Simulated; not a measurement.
# NaScN2, PBE: a self-consistent calculation at fixed positions

Program: an electronic-structure code (development build), plane waves with its own PAW datasets. The cell is a known structure type with other elements put in, then strained and with its atoms displaced. It was generated, and needn't be a real material.

## Input

Lengths are in Å, energies in eV and positions fractional. Keys for the starting density, mixing and convergence are left out.

```yaml
crystal:
  lattice:
    - [3.179023, -0.002156, 0.00815]
    - [-1.591379, 2.754627, -0.033732]
    - [0.015206, -1.894357, 5.50218]
  atoms:
    - { symbol: Na, position: [0.518664, 0.930799, 0.523916] }
    - { symbol: Sc, position: [0.99008, 0.976091, 0.996493] }
    - { symbol: "N", position: [0.244831, 0.475477, 0.752612] }
    - { symbol: "N", position: [0.786235, 0.527946, 0.242911] }
kpoints:
  mp_grid: { grid: [7, 7, 4], shift: [0.5, 0.0, 0.5] }
magnetization:
  spin_polarized: false
scf:
  occupations: { method: fermi_dirac, width: 0.0101 }
  lower_state_search: "off"
hamiltonian:
  pseudopotentials: { kind: paw }
  xc: pbe
basis:
  ecutwfc: 420
```

## Result

- Free energy: -4390.2173 eV per cell, -1097.5543 eV per atom (its zero depends on the PAW datasets)
- Energy extrapolated to zero smearing: -4390.2162 eV per cell
- Valence electrons: 30
- k-points at the start of the run: 98
- Spin: not polarised

Electrons near each atom are the smooth valence density's integral over a sphere (radii in Å: Na 1.40, Sc 1.40, N 1.02). The spheres may overlap, only waves up to 11 Å⁻¹ are summed, and the values aren't ionic charges.

| Atom | Electrons |
|---|---|
| Na 1 | 8.85 |
| Sc 2 | 9.88 |
| N 3 | 4.67 |
| N 4 | 4.60 |

Long-wave Fourier components of the smooth valence density, as its integral over the cell times exp(-iG·r), in electrons:

| h k l | d, Å | Re | Im |
|---|---|---|---|
| 0 0 1 | 5.481 | 1.30 | 1.42 |
| 0 0 2 | 2.741 | 5.75 | -1.81 |
| 0 1 -1 | 2.725 | -0.83 | -2.74 |
| 1 0 0 | 2.711 | 0.23 | 1.01 |
| 1 -1 0 | 2.710 | 0.52 | 2.86 |
| 1 -1 1 | 2.624 | 4.43 | -4.00 |
| 1 0 -1 | 2.614 | 5.99 | 1.10 |
| 0 1 0 | 2.594 | 5.32 | 3.54 |
| 0 1 -2 | 2.311 | 14.2 | 4.24 |
| 1 0 1 | 2.280 | 15.4 | -1.54 |
| 1 -1 -1 | 2.272 | 15.1 | -3.30 |
| 1 -1 2 | 2.128 | 0.30 | 4.00 |
| 1 0 -2 | 2.117 | -1.91 | -0.80 |
| 0 1 1 | 2.089 | -0.46 | -0.82 |

This state isn't known to be the ground state.
